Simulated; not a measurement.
# WSrO6Co, PBE +U: a self-consistent calculation at fixed positions

Program: an electronic-structure code (development build), plane waves with its own PAW datasets. The cell is a crystal's, with a point defect. It was generated, and needn't be a real material.

## Input

Lengths are in Å, energies in eV and positions fractional. Keys for the starting density, mixing and convergence are left out.

```yaml
crystal:
  lattice:
    - [0.009023, 3.805725, 4.0218]
    - [3.936362, -0.028473, 4.059296]
    - [3.900504, 3.807363, 0.007384]
  atoms:
    - { symbol: W, position: [0.992335, 0.999291, 0.997257], spin: 1.0 }
    - { symbol: Sr, position: [0.252367, 0.245863, 0.260122] }
    - { symbol: O, position: [0.765048, 0.237659, 0.244186] }
    - { symbol: O, position: [0.246443, 0.775007, 0.244563] }
    - { symbol: O, position: [0.248978, 0.759285, 0.749241] }
    - { symbol: O, position: [0.725348, 0.288977, 0.728707] }
    - { symbol: O, position: [0.236662, 0.231853, 0.764079] }
    - { symbol: O, position: [0.75596, 0.758911, 0.247462] }
    - { symbol: Co, position: [0.514704, 0.503299, 0.477031], spin: -3.0 }
kpoints:
  mp_grid: { grid: [4, 4, 4], shift: [0.5, 0.5, 0.5] }
magnetization:
  spin_polarized: true
scf:
  occupations: { method: fermi_dirac }
  lower_state_search: "off"
hamiltonian:
  pseudopotentials: { kind: paw }
  xc: pbe
  hubbard:
    projectors: all-electron-ortho-atomic
    sites:
      - { species: Co, l: d, u_eff: 2.41 }
      - { species: W, l: d, u_eff: 3.0 }
basis:
  ecutwfc: 420
```

## Result

- Free energy: -22455.9252 eV per cell, -2495.1028 eV per atom (its zero depends on the PAW datasets)
- Energy extrapolated to zero smearing: -22455.8600 eV per cell
- Valence electrons: 77
- k-points at the start of the run: 32
- Spin: collinear
- Total spin moment of the cell: about -4.1 μB

Electrons near each atom are the smooth valence density's integral over a sphere (radii in Å: W 1.40, Sr 1.40, O 0.95, Co 1.39). The spheres may overlap, only waves up to 11 Å⁻¹ are summed, and the values aren't ionic charges. The spin moments are the program's own, from other spheres that don't overlap.

| Atom | Electrons | Spin moment, μB |
|---|---|---|
| W 1 | 13.29 | 0.01 |
| Sr 2 | 8.01 | 0.00 |
| O 3 | 5.71 | -0.17 |
| O 4 | 5.70 | -0.18 |
| O 5 | 5.67 | -0.15 |
| O 6 | 5.69 | -0.26 |
| O 7 | 5.64 | -0.24 |
| O 8 | 5.69 | -0.17 |
| Co 9 | 17.19 | -2.54 |

Long-wave Fourier components of the smooth valence density, as its integral over the cell times exp(-iG·r), in electrons:

| h k l | d, Å | Re | Im |
|---|---|---|---|
| 0 1 0 | 4.566 | -3.07 | -6.17 |
| 1 1 1 | 4.522 | -3.54 | 6.86 |
| 0 0 1 | 4.511 | -4.55 | -8.55 |
| 1 0 0 | 4.510 | -4.03 | -4.90 |
| 1 1 0 | 4.037 | 27.0 | -3.21 |
| 0 1 1 | 3.914 | 26.7 | 0.54 |
| 1 0 1 | 3.821 | 26.8 | -0.36 |
| 1 2 1 | 2.826 | 14.2 | -1.78 |
| 1 0 -1 | 2.794 | 13.8 | -2.30 |
| 0 1 -1 | 2.785 | 14.4 | 0.12 |
| 2 1 1 | 2.764 | 14.1 | -1.59 |
| 1 -1 0 | 2.743 | 14.3 | -2.76 |
| 1 1 2 | 2.724 | 13.6 | 1.42 |
| 1 2 0 | 2.429 | -6.81 | 5.09 |

This state isn't known to be the ground state.
